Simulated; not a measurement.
# OBr, PBE: a self-consistent calculation at fixed positions

Program: an electronic-structure code (development build), plane waves with its own PAW datasets. The system is an isolated atom, molecule or cluster in a periodic box.

## Input

Lengths are in Å, energies in eV and positions fractional. Keys for the starting density, mixing and convergence are left out.

```yaml
crystal:
  lattice:
    - [11.043816, 0.0, 0.0]
    - [0.0, 11.181144, 0.0]
    - [0.0, 0.0, 12.807717]
  atoms:
    - { symbol: O, position: [0.476251459, 0.480202555, 0.567075193], spin: 1.0 }
    - { symbol: Br, position: [0.523748541, 0.519797445, 0.432924807] }
kpoints:
  mp_grid: { grid: [1, 1, 1], shift: [0.0, 0.0, 0.0] }
magnetization:
  spin_polarized: true
scf:
  occupations: { method: gaussian, width: 0.1421 }
hamiltonian:
  pseudopotentials: { kind: paw }
  xc: pbe
basis:
  ecutwfc: 420
```

## Result

- Free energy: -3346.7524 eV per cell, -1673.3762 eV per atom (its zero depends on the PAW datasets)
- Energy extrapolated to zero smearing: -3346.7362 eV per cell
- Valence electrons: 13
- k-points at the start of the run: 1
- Spin: collinear
- Total spin moment of the cell: about 1.0 μB

Electrons near each atom are the smooth valence density's integral over a sphere (radii in Å: O 0.95, Br 1.40). The spheres may overlap, only waves up to 11 Å⁻¹ are summed, and the values aren't ionic charges. The spin moments are the program's own, from other spheres that don't overlap.

| Atom | Electrons | Spin moment, μB |
|---|---|---|
| O 1 | 5.34 | 0.58 |
| Br 2 | 6.07 | 0.10 |

Long-wave Fourier components of the smooth valence density, as its integral over the cell times exp(-iG·r), in electrons:

| h k l | d, Å | Re | Im |
|---|---|---|---|
| 0 0 1 | 12.808 | -11.5 | -0.16 |
| 0 1 0 | 11.181 | -12.3 | 0.04 |
| 1 0 0 | 11.044 | -12.2 | 0.04 |
| 0 1 1 | 8.423 | 11.4 | 0.04 |
| 0 1 -1 | 8.423 | 10.2 | -0.08 |
| 1 0 1 | 8.364 | 11.5 | 0.03 |
| 1 0 -1 | 8.364 | 10.1 | -0.08 |
| 1 1 0 | 7.857 | 11.4 | -0.02 |
| 1 -1 0 | 7.857 | 11.7 | 0.00 |
| 1 1 1 | 6.697 | -11.3 | 0.02 |
| 1 1 -1 | 6.697 | -8.78 | -0.04 |
| 1 -1 1 | 6.697 | -10.5 | 0.05 |
| 1 -1 -1 | 6.697 | -10.2 | -0.05 |
| 0 0 2 | 6.404 | 7.52 | -0.07 |

This state isn't known to be the ground state.
